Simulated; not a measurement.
# Br3RbGe, PBE with spin-orbit coupling: a self-consistent calculation at fixed positions

Program: an electronic-structure code (development build), plane waves with its own PAW datasets. The cell is a known structure type with other elements put in, at an estimated volume. It was generated, and needn't be a real material.

## Input

Lengths are in Å, energies in eV and positions fractional. Keys for the starting density, mixing and convergence are left out.

```yaml
crystal:
  lattice:
    - [3.910841, 2.257921, 3.309583]
    - [-3.910841, 2.257921, 3.309583]
    - [0.0, -4.515851, 3.309583]
  atoms:
    - { symbol: Br, position: [0.50693, 0.99874, 0.50693] }
    - { symbol: Br, position: [0.50693, 0.50693, 0.99874] }
    - { symbol: Br, position: [0.99874, 0.50693, 0.50693] }
    - { symbol: Rb, position: [0.01, 0.01, 0.01] }
    - { symbol: Ge, position: [0.53943, 0.53943, 0.53943] }
kpoints:
  mp_grid: { grid: [3, 3, 3], shift: [0.0, 0.0, 0.0] }
magnetization:
  noncollinear: true
  spin_orbit: true
scf:
  occupations: { method: methfessel_paxton, width: 0.0571 }
hamiltonian:
  pseudopotentials: { kind: paw_fr }
  xc: pbe
basis:
  ecutwfc: 420
```

## Result

- Free energy: -15919.1177 eV per cell, -3183.8235 eV per atom (its zero depends on the PAW datasets)
- Energy extrapolated to zero smearing: -15919.1177 eV per cell
- Valence electrons: 44
- k-points at the start of the run: 6
- Spin: spinor wavefunctions, with every site's spin moment under 0.01 μB

Electrons near each atom are the smooth valence density's integral over a sphere (radii in Å: Br 1.40, Rb 1.40, Ge 1.40). The spheres may overlap, only waves up to 11 Å⁻¹ are summed, and the values aren't ionic charges.

| Atom | Electrons |
|---|---|
| Br 1 | 6.08 |
| Br 2 | 6.08 |
| Br 3 | 6.08 |
| Rb 4 | 7.41 |
| Ge 5 | 12.56 |

Long-wave Fourier components of the smooth valence density, as the integral over the cell of the density times exp(-iG·r), in electrons:

| h k l | d, Å | Re | Im |
|---|---|---|---|
| 0 0 1 | 5.596 | -10.5 | 3.06 |
| 0 1 0 | 5.596 | -10.5 | 3.06 |
| 1 0 0 | 5.596 | -10.5 | 3.06 |
| 0 1 1 | 4.004 | 10.8 | -5.95 |
| 1 0 1 | 4.004 | 10.8 | -5.95 |
| 1 1 0 | 4.004 | 10.8 | -5.95 |
| 0 1 -1 | 3.911 | 12.0 | 0.00 |
| 1 0 -1 | 3.911 | 12.0 | 0.00 |
| 1 -1 0 | 3.911 | 12.0 | 0.00 |
| 1 1 1 | 3.310 | 7.26 | 5.11 |
| 1 -1 -1 | 3.205 | 4.52 | -1.89 |
| 1 1 -1 | 3.205 | 4.52 | 1.89 |
| 1 -1 1 | 3.205 | 4.52 | 1.89 |
| 0 0 2 | 2.798 | 19.3 | -5.18 |

This state isn't known to be the ground state.
